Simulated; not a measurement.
# CoF6Rb2Na, r2SCAN: a self-consistent calculation at fixed positions

Program: an electronic-structure code (development build), plane waves with its own PAW datasets. The cell is a known structure type with other elements put in, at an estimated volume. It was generated, and needn't be a real material.

## Input

Lengths are in Å, energies in eV and positions fractional. Keys for the starting density, mixing and convergence are left out.

```yaml
crystal:
  lattice:
    - [0.0, 4.289525, 4.289525]
    - [4.289525, 0.0, 4.289525]
    - [4.289525, 4.289525, 0.0]
  atoms:
    - { symbol: Co, position: [0.0, 0.0, 0.0] }
    - { symbol: F, position: [0.7716, 0.2284, 0.2284] }
    - { symbol: F, position: [0.2284, 0.7716, 0.2284] }
    - { symbol: F, position: [0.2284, 0.7716, 0.7716] }
    - { symbol: F, position: [0.7716, 0.2284, 0.7716] }
    - { symbol: F, position: [0.2284, 0.2284, 0.7716] }
    - { symbol: F, position: [0.7716, 0.7716, 0.2284] }
    - { symbol: Rb, position: [0.25, 0.25, 0.25] }
    - { symbol: Rb, position: [0.75, 0.75, 0.75] }
    - { symbol: Na, position: [0.5, 0.5, 0.5] }
kpoints:
  mp_grid: { grid: [4, 4, 4], shift: [0.0, 0.0, 0.0] }
magnetization:
  spin_polarized: false
scf:
  occupations: { method: fermi_dirac }
  lower_state_search: "off"
hamiltonian:
  pseudopotentials: { kind: paw }
  xc: r2scan
basis:
  ecutwfc: 500
```

## Result

- Free energy: -18044.5790 eV per cell, -1804.4579 eV per atom (its zero depends on the PAW datasets)
- Energy extrapolated to zero smearing: -18044.5790 eV per cell
- Valence electrons: 86
- k-points at the start of the run: 8
- Spin: not polarised

Electrons near each atom are the smooth valence density's integral over a sphere (radii in Å: Co 1.39, F 0.96, Rb 1.40, Na 1.40). The spheres may overlap, only waves up to 11 Å⁻¹ are summed, and the values aren't ionic charges.

| Atom | Electrons |
|---|---|
| Co 1 | 16.91 |
| F 2 | 6.70 |
| F 3 | 6.70 |
| F 4 | 6.70 |
| F 5 | 6.70 |
| F 6 | 6.70 |
| F 7 | 6.70 |
| Rb 8 | 7.49 |
| Rb 9 | 7.49 |
| Na 10 | 8.34 |

Long-wave Fourier components of the smooth valence density, as the integral over the cell of the density times exp(-iG·r), in electrons:

| h k l | d, Å | Re | Im |
|---|---|---|---|
| 0 0 1 | 4.953 | 12.2 | 0.00 |
| 0 1 0 | 4.953 | 12.2 | 0.00 |
| 1 0 0 | 4.953 | 12.2 | 0.00 |
| 1 1 1 | 4.953 | 12.2 | 0.00 |
| 0 1 1 | 4.290 | 22.8 | 0.00 |
| 1 0 1 | 4.290 | 22.8 | 0.00 |
| 1 1 0 | 4.290 | 22.8 | 0.00 |
| 0 1 -1 | 3.033 | 17.2 | 0.00 |
| 1 0 -1 | 3.033 | 17.2 | 0.00 |
| 1 1 2 | 3.033 | 17.2 | 0.00 |
| 1 2 1 | 3.033 | 17.2 | 0.00 |
| 1 -1 0 | 3.033 | 17.2 | 0.00 |
| 2 1 1 | 3.033 | 17.2 | 0.00 |
| 0 1 2 | 2.587 | 3.86 | 0.00 |

This state isn't known to be the ground state. Spin polarisation was switched off, and a magnetic state may lie much lower.
